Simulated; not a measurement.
# Cd2W4, r2SCAN: a self-consistent calculation at fixed positions

Program: an electronic-structure code (development build), plane waves with its own PAW datasets. The cell is a known structure type with other elements put in, at an estimated volume. It was generated, and needn't be a real material.

## Input

Lengths are in Å, energies in eV and positions fractional. Keys for the starting density, mixing and convergence are left out.

```yaml
crystal:
  lattice:
    - [3.342291, 0.0, 0.0]
    - [-1.671146, 2.894511, 0.0]
    - [0.0, 0.0, 10.775736]
  atoms:
    - { symbol: Cd, position: [0.33333, 0.66667, 0.0] }
    - { symbol: Cd, position: [0.66666, 0.33333, 0.5] }
    - { symbol: W, position: [0.33333, 0.66667, 0.375] }
    - { symbol: W, position: [0.66666, 0.33333, 0.875] }
    - { symbol: W, position: [0.0, 0.0, 0.625] }
    - { symbol: W, position: [0.0, 0.0, 0.125] }
kpoints:
  mp_grid: { grid: [6, 6, 2], shift: [0.0, 0.0, 0.0] }
magnetization:
  spin_polarized: false
scf:
  occupations: { method: fermi_dirac, width: 0.0603 }
  lower_state_search: "off"
hamiltonian:
  pseudopotentials: { kind: paw }
  xc: r2scan
basis:
  ecutwfc: 500
```

## Result

- Free energy: -58103.5096 eV per cell, -9683.9183 eV per atom (its zero depends on the PAW datasets)
- Energy extrapolated to zero smearing: -58103.4802 eV per cell
- Valence electrons: 96
- k-points at the start of the run: 14
- Spin: not polarised

Electrons near each atom are the smooth valence density's integral over a sphere (radii in Å: Cd 1.40, W 1.40). The spheres may overlap, only waves up to 11 Å⁻¹ are summed, and the values aren't ionic charges.

| Atom | Electrons |
|---|---|
| Cd 1 | 20.48 |
| Cd 2 | 20.48 |
| W 3 | 12.55 |
| W 4 | 12.55 |
| W 5 | 12.57 |
| W 6 | 12.57 |

Long-wave Fourier components of the smooth valence density, as its integral over the cell times exp(-iG·r), in electrons:

| h k l | d, Å | Re | Im |
|---|---|---|---|
| 0 0 2 | 5.388 | 34.8 | 0.00 |
| 0 1 0 | 2.894 | -6.06 | 0.00 |
| 1 0 0 | 2.894 | -6.06 | 0.00 |
| 1 -1 0 | 2.894 | -6.06 | 0.00 |
| 0 1 1 | 2.795 | 8.13 | 13.9 |
| 0 1 -1 | 2.795 | -8.13 | 13.9 |
| 1 0 1 | 2.795 | -8.13 | -13.9 |
| 1 0 -1 | 2.795 | 8.13 | -13.9 |
| 1 -1 1 | 2.795 | 8.13 | 13.9 |
| 1 -1 -1 | 2.795 | -8.13 | 13.9 |
| 0 0 4 | 2.694 | -0.64 | 0.00 |
| 0 1 2 | 2.550 | -11.8 | -17.7 |
| 0 1 -2 | 2.550 | -11.8 | 17.7 |
| 1 -1 2 | 2.550 | -11.8 | -17.7 |

This state isn't known to be the ground state.
